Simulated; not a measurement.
# Co4Sn2Sc2, r2SCAN +U: a self-consistent calculation at fixed positions

Program: an electronic-structure code (development build), plane waves with its own PAW datasets. The cell is a slab in vacuum. It was generated, and needn't be a real material.

## Input

Lengths are in Å, energies in eV and positions fractional. Keys for the starting density, mixing and convergence are left out.

```yaml
crystal:
  lattice:
    - [4.345349, 0.0, 0.0]
    - [2.180197, -3.806464, 0.0]
    - [0.0, 0.0, 17.536504]
  atoms:
    - { symbol: Co, position: [0.445584, 0.486918, 0.126767], spin: 3.0 }
    - { symbol: Co, position: [0.785565, 0.827733, 0.34159], spin: 3.0 }
    - { symbol: Co, position: [0.771839, 0.803965, 0.027271], spin: 3.0 }
    - { symbol: Co, position: [0.104655, 0.152778, 0.240622], spin: 3.0 }
    - { symbol: Sn, position: [0.11461, 0.146779, 0.076247] }
    - { symbol: Sn, position: [0.461381, 0.489391, 0.291373] }
    - { symbol: Sc, position: [0.801922, 0.800204, 0.188224] }
    - { symbol: Sc, position: [0.106831, 0.151116, 0.397521] }
kpoints:
  mp_grid: { grid: [5, 5, 1], shift: [0.0, 0.0, 0.0] }
magnetization:
  spin_polarized: true
scf:
  occupations: { method: fermi_dirac, width: 0.036 }
  lower_state_search: full
hamiltonian:
  pseudopotentials: { kind: paw }
  xc: r2scan
  hubbard: { projectors: atomic, sites: [{ species: Co, l: d, u_eff: 5.98 }] }
basis:
  ecutwfc: 500
```

## Result

- Free energy: -36877.1444 eV per cell, -4609.6430 eV per atom (its zero depends on the PAW datasets)
- Energy extrapolated to zero smearing: -36877.1363 eV per cell
- Valence electrons: 118
- k-points at the start of the run: 13
- Spin: collinear
- Total spin moment of the cell: about 4.1 μB

Electrons near each atom are the smooth valence density's integral over a sphere (radii in Å: Co 1.39, Sn 1.40, Sc 1.40). The spheres may overlap, only waves up to 11 Å⁻¹ are summed, and the values aren't ionic charges. The spin moments are the program's own, from other spheres that don't overlap.

| Atom | Electrons | Spin moment, μB |
|---|---|---|
| Co 1 | 16.52 | 1.94 |
| Co 2 | 16.62 | 1.91 |
| Co 3 | 16.25 | 1.93 |
| Co 4 | 16.67 | -1.90 |
| Sn 5 | 12.47 | -0.03 |
| Sn 6 | 12.54 | -0.01 |
| Sc 7 | 9.72 | 0.01 |
| Sc 8 | 9.43 | -0.07 |

Long-wave Fourier components of the smooth valence density, as its integral over the cell times exp(-iG·r), in electrons:

| h k l | d, Å | Re | Im |
|---|---|---|---|
| 0 0 1 | 17.537 | 24.3 | -81.9 |
| 0 0 2 | 8.768 | -16.1 | -10.4 |
| 0 0 3 | 5.846 | 19.6 | -13.8 |
| 0 0 4 | 4.384 | -4.07 | -22.7 |
| 0 1 0 | 3.807 | 8.09 | 5.67 |
| 1 1 0 | 3.777 | -8.69 | -2.25 |
| 1 0 0 | 3.771 | 8.92 | 8.01 |
| 0 1 1 | 3.720 | -3.89 | 2.89 |
| 0 1 -1 | 3.720 | -2.27 | 7.74 |
| 1 1 1 | 3.692 | -5.35 | 2.30 |
| 1 1 -1 | 3.692 | 0.49 | 2.81 |
| 1 0 1 | 3.686 | -2.52 | -1.05 |
| 1 0 -1 | 3.686 | -3.64 | 7.95 |
| 0 0 5 | 3.507 | -1.53 | -5.59 |

This state isn't known to be the ground state.
